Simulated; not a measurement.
# Sb2I8Ru2, r2SCAN: a self-consistent calculation at fixed positions

Program: an electronic-structure code (development build), plane waves with its own PAW datasets. The cell is a known structure type with other elements put in, at an estimated volume. It was generated, and needn't be a real material.

## Input

Lengths are in Å, energies in eV and positions fractional. Keys for the starting density, mixing and convergence are left out.

```yaml
crystal:
  lattice:
    - [-1.59533, 0.0, 8.151834]
    - [7.150625, 0.0, 0.0]
    - [2.777648, 7.153419, 4.075917]
  atoms:
    - { symbol: Sb, position: [0.36411, 0.61411, 0.27178] }
    - { symbol: Sb, position: [0.63589, 0.38589, 0.72822] }
    - { symbol: I, position: [0.36766, 0.63307, 0.87344] }
    - { symbol: I, position: [0.7589, 0.99349, 0.87344] }
    - { symbol: I, position: [0.63234, 0.36693, 0.12656] }
    - { symbol: I, position: [0.2411, 0.00651, 0.12656] }
    - { symbol: I, position: [0.94483, 0.35436, 0.35398] }
    - { symbol: I, position: [0.70119, 0.79166, 0.35398] }
    - { symbol: I, position: [0.05517, 0.64564, 0.64602] }
    - { symbol: I, position: [0.29881, 0.20834, 0.64602] }
    - { symbol: Ru, position: [0.00076, 0.75076, 0.99848] }
    - { symbol: Ru, position: [0.99924, 0.24924, 0.00152] }
kpoints:
  mp_grid: { grid: [3, 3, 3], shift: [0.5, 0.5, 0.5] }
magnetization:
  spin_polarized: false
scf:
  occupations: { method: fermi_dirac, width: 0.0105 }
  lower_state_search: "off"
hamiltonian:
  pseudopotentials: { kind: paw }
  xc: r2scan
basis:
  ecutwfc: 500
```

## Result

- Free energy: -84997.5964 eV per cell, -7083.1330 eV per atom (its zero depends on the PAW datasets)
- Energy extrapolated to zero smearing: -84997.5919 eV per cell
- Valence electrons: 198
- k-points at the start of the run: 10
- Spin: not polarised

Electrons near each atom are the smooth valence density's integral over a sphere (radii in Å: Sb 1.40, I 1.40, Ru 1.40). The spheres may overlap, only waves up to 11 Å⁻¹ are summed, and the values aren't ionic charges.

| Atom | Electrons |
|---|---|
| Sb 1 | 12.70 |
| Sb 2 | 12.70 |
| I 3 | 15.02 |
| I 4 | 15.02 |
| I 5 | 15.02 |
| I 6 | 15.02 |
| I 7 | 15.01 |
| I 8 | 15.01 |
| I 9 | 15.01 |
| I 10 | 15.01 |
| Ru 11 | 14.52 |
| Ru 12 | 14.52 |

Long-wave Fourier components of the smooth valence density, as its integral over the cell times exp(-iG·r), in electrons:

| h k l | d, Å | Re | Im |
|---|---|---|---|
| 0 0 1 | 7.153 | 30.9 | 0.00 |
| 1 0 0 | 7.083 | 12.1 | 0.00 |
| 1 0 1 | 7.083 | 12.1 | 0.00 |
| 0 1 0 | 6.300 | -19.8 | 0.00 |
| 0 1 1 | 6.300 | 19.8 | 0.00 |
| 1 -1 1 | 4.556 | 7.72 | 0.00 |
| 1 -1 -1 | 4.556 | -7.72 | 0.00 |
| 1 0 2 | 4.116 | 0.16 | 0.00 |
| 1 0 -1 | 4.116 | 0.16 | 0.00 |
| 2 0 1 | 4.076 | 8.47 | 0.00 |
| 1 1 0 | 4.029 | 14.2 | 0.00 |
| 1 1 2 | 4.029 | -14.2 | 0.00 |
| 0 1 -1 | 3.944 | 9.91 | 0.00 |
| 0 1 2 | 3.944 | -9.91 | 0.00 |

This state isn't known to be the ground state.
